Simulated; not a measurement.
# Li2Ag2Br2, revPBE: a self-consistent calculation at fixed positions

Program: an electronic-structure code (development build), plane waves with its own PAW datasets. The cell is a known structure type with other elements put in, at an estimated volume. It was generated, and needn't be a real material.

## Input

Lengths are in Å, energies in eV and positions fractional. Keys for the starting density, mixing and convergence are left out.

```yaml
crystal:
  lattice:
    - [3.816889, 0.0, 0.0]
    - [0.0, 3.816889, 0.0]
    - [0.0, 0.0, 7.826699]
  atoms:
    - { symbol: Li, position: [0.0, 0.5, 0.14] }
    - { symbol: Li, position: [0.5, 0.0, 0.86] }
    - { symbol: Ag, position: [0.0, 0.0, 0.0] }
    - { symbol: Ag, position: [0.5, 0.5, 0.0] }
    - { symbol: Br, position: [0.0, 0.5, 0.67] }
    - { symbol: Br, position: [0.5, 0.0, 0.33] }
kpoints:
  mp_grid: { grid: [5, 5, 3], shift: [0.5, 0.5, 0.0] }
magnetization:
  spin_polarized: false
scf:
  occupations: { method: fermi_dirac }
  lower_state_search: "off"
hamiltonian:
  pseudopotentials: { kind: paw }
  xc: revpbe
basis:
  ecutwfc: 420
```

## Result

- Free energy: -21177.3140 eV per cell, -3529.5523 eV per atom (its zero depends on the PAW datasets)
- Energy extrapolated to zero smearing: -21177.2788 eV per cell
- Valence electrons: 58
- k-points at the start of the run: 12
- Spin: not polarised

Electrons near each atom are the smooth valence density's integral over a sphere (radii in Å: Li 1.40, Ag 1.40, Br 1.40). The spheres may overlap, only waves up to 11 Å⁻¹ are summed, and the values aren't ionic charges.

| Atom | Electrons |
|---|---|
| Li 1 | 3.81 |
| Li 2 | 3.81 |
| Ag 3 | 18.35 |
| Ag 4 | 18.35 |
| Br 5 | 5.99 |
| Br 6 | 5.99 |

Long-wave Fourier components of the smooth valence density, as its integral over the cell times exp(-iG·r), in electrons:

| h k l | d, Å | Re | Im |
|---|---|---|---|
| 0 0 1 | 7.827 | 32.9 | 0.00 |
| 0 0 2 | 3.913 | 24.3 | 0.00 |
| 0 1 1 | 3.431 | 0.00 | -3.28 |
| 0 1 -1 | 3.431 | 0.00 | 3.28 |
| 1 0 1 | 3.431 | 0.00 | 3.28 |
| 1 0 -1 | 3.431 | 0.00 | -3.28 |
| 0 1 2 | 2.732 | 0.00 | 7.40 |
| 0 1 -2 | 2.732 | 0.00 | -7.40 |
| 1 0 2 | 2.732 | 0.00 | -7.40 |
| 1 0 -2 | 2.732 | 0.00 | 7.40 |
| 1 1 0 | 2.699 | 15.2 | 0.00 |
| 1 -1 0 | 2.699 | 15.2 | 0.00 |
| 0 0 3 | 2.609 | 23.8 | 0.00 |
| 1 1 1 | 2.551 | 21.7 | 0.00 |

This state isn't known to be the ground state.
